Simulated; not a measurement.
# Ta4Te6O4, r2SCAN: a self-consistent calculation at fixed positions

Program: an electronic-structure code (development build), plane waves with its own PAW datasets. The cell is a known structure type with other elements put in, then strained and with its atoms displaced. It was generated, and needn't be a real material.

## Input

Lengths are in Å, energies in eV and positions fractional. Keys for the starting density, mixing and convergence are left out.

```yaml
crystal:
  lattice:
    - [0.043503, 6.526706, 0.093414]
    - [7.195035, 0.048086, -0.024534]
    - [-2.776877, 3.134363, -7.613604]
  atoms:
    - { symbol: Ta, position: [0.569433, 0.327304, 0.356816] }
    - { symbol: Ta, position: [0.889993, 0.192156, 0.700713] }
    - { symbol: Ta, position: [0.406208, 0.70261, 0.702809] }
    - { symbol: Ta, position: [0.068426, 0.865286, 0.362314] }
    - { symbol: Te, position: [0.426674, 0.933549, 0.185782] }
    - { symbol: Te, position: [0.664313, 0.530446, 0.807199] }
    - { symbol: Te, position: [0.534443, 0.030205, 0.839865] }
    - { symbol: Te, position: [0.345023, 0.502947, 0.244066] }
    - { symbol: Te, position: [0.910299, 0.222498, 0.008846] }
    - { symbol: Te, position: [0.132685, 0.746698, 0.975559] }
    - { symbol: O, position: [0.284046, 0.337105, 0.592357] }
    - { symbol: O, position: [0.918365, 0.13276, 0.3835] }
    - { symbol: O, position: [0.738322, 0.648655, 0.394796] }
    - { symbol: O, position: [0.202874, 0.849753, 0.586754] }
kpoints:
  mp_grid: { grid: [3, 3, 3], shift: [0.0, 0.5, 0.0] }
magnetization:
  spin_polarized: false
scf:
  occupations: { method: fermi_dirac, width: 0.0331 }
  lower_state_search: "off"
hamiltonian:
  pseudopotentials: { kind: paw }
  xc: r2scan
basis:
  ecutwfc: 500
```

## Result

- Free energy: -84011.5549 eV per cell, -6000.8254 eV per atom (its zero depends on the PAW datasets)
- Energy extrapolated to zero smearing: -84011.5365 eV per cell
- Valence electrons: 172
- k-points at the start of the run: 14
- Spin: not polarised

Electrons near each atom are the smooth valence density's integral over a sphere (radii in Å: Ta 1.40, Te 1.40, O 0.95). The spheres may overlap, only waves up to 11 Å⁻¹ are summed, and the values aren't ionic charges.

| Atom | Electrons |
|---|---|
| Ta 1 | 10.79 |
| Ta 2 | 10.98 |
| Ta 3 | 11.24 |
| Ta 4 | 11.01 |
| Te 5 | 14.26 |
| Te 6 | 14.29 |
| Te 7 | 14.25 |
| Te 8 | 14.20 |
| Te 9 | 14.13 |
| Te 10 | 14.33 |
| O 11 | 5.45 |
| O 12 | 5.52 |
| O 13 | 5.40 |
| O 14 | 5.46 |

Long-wave Fourier components of the smooth valence density, as its integral over the cell times exp(-iG·r), in electrons:

| h k l | d, Å | Re | Im |
|---|---|---|---|
| 0 0 1 | 7.667 | 7.95 | 2.42 |
| 0 1 0 | 6.766 | 4.51 | 5.12 |
| 0 1 -1 | 6.231 | 5.78 | 2.49 |
| 1 0 0 | 6.067 | -15.4 | -7.18 |
| 1 0 1 | 5.942 | -15.9 | 1.27 |
| 1 1 0 | 4.860 | 43.8 | -11.6 |
| 1 -1 1 | 4.782 | -37.0 | -2.49 |
| 0 1 1 | 4.387 | 6.83 | 1.43 |
| 1 -1 0 | 4.238 | -17.9 | 3.52 |
| 1 1 1 | 4.204 | 12.0 | -8.02 |
| 1 0 -1 | 4.081 | 16.1 | 3.93 |
| 1 1 -1 | 4.013 | -22.7 | -3.06 |
| 1 0 2 | 3.969 | 16.0 | -1.77 |
| 0 1 -2 | 3.963 | 9.64 | -0.55 |

This state isn't known to be the ground state.
